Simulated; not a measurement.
# Tb2CaSb2, r2SCAN: a self-consistent calculation at fixed positions

Program: an electronic-structure code (development build), plane waves with its own PAW datasets. The cell is a known structure type with other elements put in, at an estimated volume. It was generated, and needn't be a real material.

## Input

Lengths are in Å, energies in eV and positions fractional. Keys for the starting density, mixing and convergence are left out.

```yaml
crystal:
  lattice:
    - [4.710952, 0.0, 0.0]
    - [-2.355476, 4.079805, 0.0]
    - [0.0, 0.0, 7.917708]
  atoms:
    - { symbol: Tb, position: [0.3333, 0.6667, 0.6307] }
    - { symbol: Tb, position: [0.6667, 0.3333, 0.3693] }
    - { symbol: Ca, position: [0.0, 0.0, 0.0] }
    - { symbol: Sb, position: [0.3333, 0.6667, 0.2571] }
    - { symbol: Sb, position: [0.6667, 0.3333, 0.7429] }
kpoints:
  mp_grid: { grid: [5, 5, 3], shift: [0.0, 0.0, 0.5] }
magnetization:
  spin_polarized: false
scf:
  occupations: { method: fermi_dirac }
  lower_state_search: standard
hamiltonian:
  pseudopotentials: { kind: paw }
  xc: r2scan
basis:
  ecutwfc: 500
```

## Result

- Free energy: -34726.7029 eV per cell, -6945.3406 eV per atom (its zero depends on the PAW datasets)
- Energy extrapolated to zero smearing: -34726.5078 eV per cell
- Valence electrons: 78
- k-points at the start of the run: 38 (the crystal's symmetry wasn't imposed)
- Spin: not polarised

Electrons near each atom are the smooth valence density's integral over a sphere (radii in Å: Tb 1.40, Ca 1.40, Sb 1.40). The spheres may overlap, only waves up to 11 Å⁻¹ are summed, and the values aren't ionic charges.

| Atom | Electrons |
|---|---|
| Tb 1 | 16.97 |
| Tb 2 | 16.97 |
| Ca 3 | 8.31 |
| Sb 4 | 13.45 |
| Sb 5 | 13.45 |

Long-wave Fourier components of the smooth valence density, as its integral over the cell times exp(-iG·r), in electrons:

| h k l | d, Å | Re | Im |
|---|---|---|---|
| 0 0 1 | 7.918 | -16.0 | 0.00 |
| 0 1 0 | 4.080 | -18.2 | 0.00 |
| 1 0 0 | 4.080 | -18.2 | 0.00 |
| 1 -1 0 | 4.080 | -18.3 | 0.00 |
| 0 0 2 | 3.959 | -17.0 | 0.00 |
| 0 1 1 | 3.627 | 17.0 | 0.00 |
| 0 1 -1 | 3.627 | 14.6 | 0.00 |
| 1 0 1 | 3.627 | 14.6 | 0.00 |
| 1 0 -1 | 3.627 | 17.0 | 0.00 |
| 1 -1 1 | 3.627 | 17.0 | 0.00 |
| 1 -1 -1 | 3.627 | 14.6 | 0.00 |
| 0 1 2 | 2.841 | 32.5 | 0.00 |
| 0 1 -2 | 2.841 | -3.33 | 0.00 |
| 1 0 2 | 2.841 | -3.33 | 0.00 |

This state isn't known to be the ground state.
